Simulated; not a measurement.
# PbRu8Pd6, r2SCAN: a self-consistent calculation at fixed positions

Program: an electronic-structure code (development build), plane waves with its own PAW datasets. The cell is a known structure type with other elements put in, at an estimated volume. It was generated, and needn't be a real material.

## Input

Lengths are in Å, energies in eV and positions fractional. Keys for the starting density, mixing and convergence are left out.

```yaml
crystal:
  lattice:
    - [0.0, 4.660862, 4.660862]
    - [4.660862, 0.0, 4.660862]
    - [4.660862, 4.660862, 0.0]
  atoms:
    - { symbol: Pb, position: [0.0, 0.0, 0.0] }
    - { symbol: Ru, position: [0.748, 0.252, 0.252] }
    - { symbol: Ru, position: [0.252, 0.748, 0.252] }
    - { symbol: Ru, position: [0.252, 0.748, 0.748] }
    - { symbol: Ru, position: [0.748, 0.252, 0.748] }
    - { symbol: Ru, position: [0.252, 0.252, 0.748] }
    - { symbol: Ru, position: [0.748, 0.748, 0.252] }
    - { symbol: Ru, position: [0.25, 0.25, 0.25] }
    - { symbol: Ru, position: [0.75, 0.75, 0.75] }
    - { symbol: Pd, position: [0.5, 0.0, 0.0] }
    - { symbol: Pd, position: [0.5, 0.0, 0.5] }
    - { symbol: Pd, position: [0.0, 0.5, 0.5] }
    - { symbol: Pd, position: [0.0, 0.5, 0.0] }
    - { symbol: Pd, position: [0.5, 0.5, 0.0] }
    - { symbol: Pd, position: [0.0, 0.0, 0.5] }
kpoints:
  mp_grid: { grid: [4, 4, 4], shift: [0.0, 0.0, 0.0] }
magnetization:
  spin_polarized: false
scf:
  occupations: { method: fermi_dirac }
  lower_state_search: "off"
hamiltonian:
  pseudopotentials: { kind: paw }
  xc: r2scan
basis:
  ecutwfc: 500
```

## Result

- Free energy: -100926.1231 eV per cell, -6728.4082 eV per atom (its zero depends on the PAW datasets)
- Energy extrapolated to zero smearing: -100925.7431 eV per cell
- Valence electrons: 250
- k-points at the start of the run: 8
- Spin: not polarised

Electrons near each atom are the smooth valence density's integral over a sphere (radii in Å: Pb 1.40, Ru 1.40, Pd 1.40). The spheres may overlap, only waves up to 11 Å⁻¹ are summed, and the values aren't ionic charges.

| Atom | Electrons |
|---|---|
| Pb 1 | 13.43 |
| Ru 2 | 15.89 |
| Ru 3 | 15.89 |
| Ru 4 | 15.89 |
| Ru 5 | 15.89 |
| Ru 6 | 15.89 |
| Ru 7 | 15.89 |
| Ru 8 | 16.04 |
| Ru 9 | 16.04 |
| Pd 10 | 18.39 |
| Pd 11 | 18.39 |
| Pd 12 | 18.39 |
| Pd 13 | 18.39 |
| Pd 14 | 18.39 |
| Pd 15 | 18.39 |

Long-wave Fourier components of the smooth valence density, as its integral over the cell times exp(-iG·r), in electrons:

| h k l | d, Å | Re | Im |
|---|---|---|---|
| 0 0 1 | 5.382 | 10.2 | 0.00 |
| 0 1 0 | 5.382 | 10.2 | 0.00 |
| 1 0 0 | 5.382 | 10.2 | 0.00 |
| 1 1 1 | 5.382 | 10.2 | 0.00 |
| 0 1 1 | 4.661 | -19.0 | 0.00 |
| 1 0 1 | 4.661 | -19.0 | 0.00 |
| 1 1 0 | 4.661 | -19.0 | 0.00 |
| 0 1 -1 | 3.296 | -16.6 | 0.00 |
| 1 0 -1 | 3.296 | -16.6 | 0.00 |
| 1 1 2 | 3.296 | -16.6 | 0.00 |
| 1 2 1 | 3.296 | -16.6 | 0.00 |
| 1 -1 0 | 3.296 | -16.6 | 0.00 |
| 2 1 1 | 3.296 | -16.6 | 0.00 |
| 1 1 -1 | 2.811 | 7.17 | 0.00 |

This state isn't known to be the ground state.
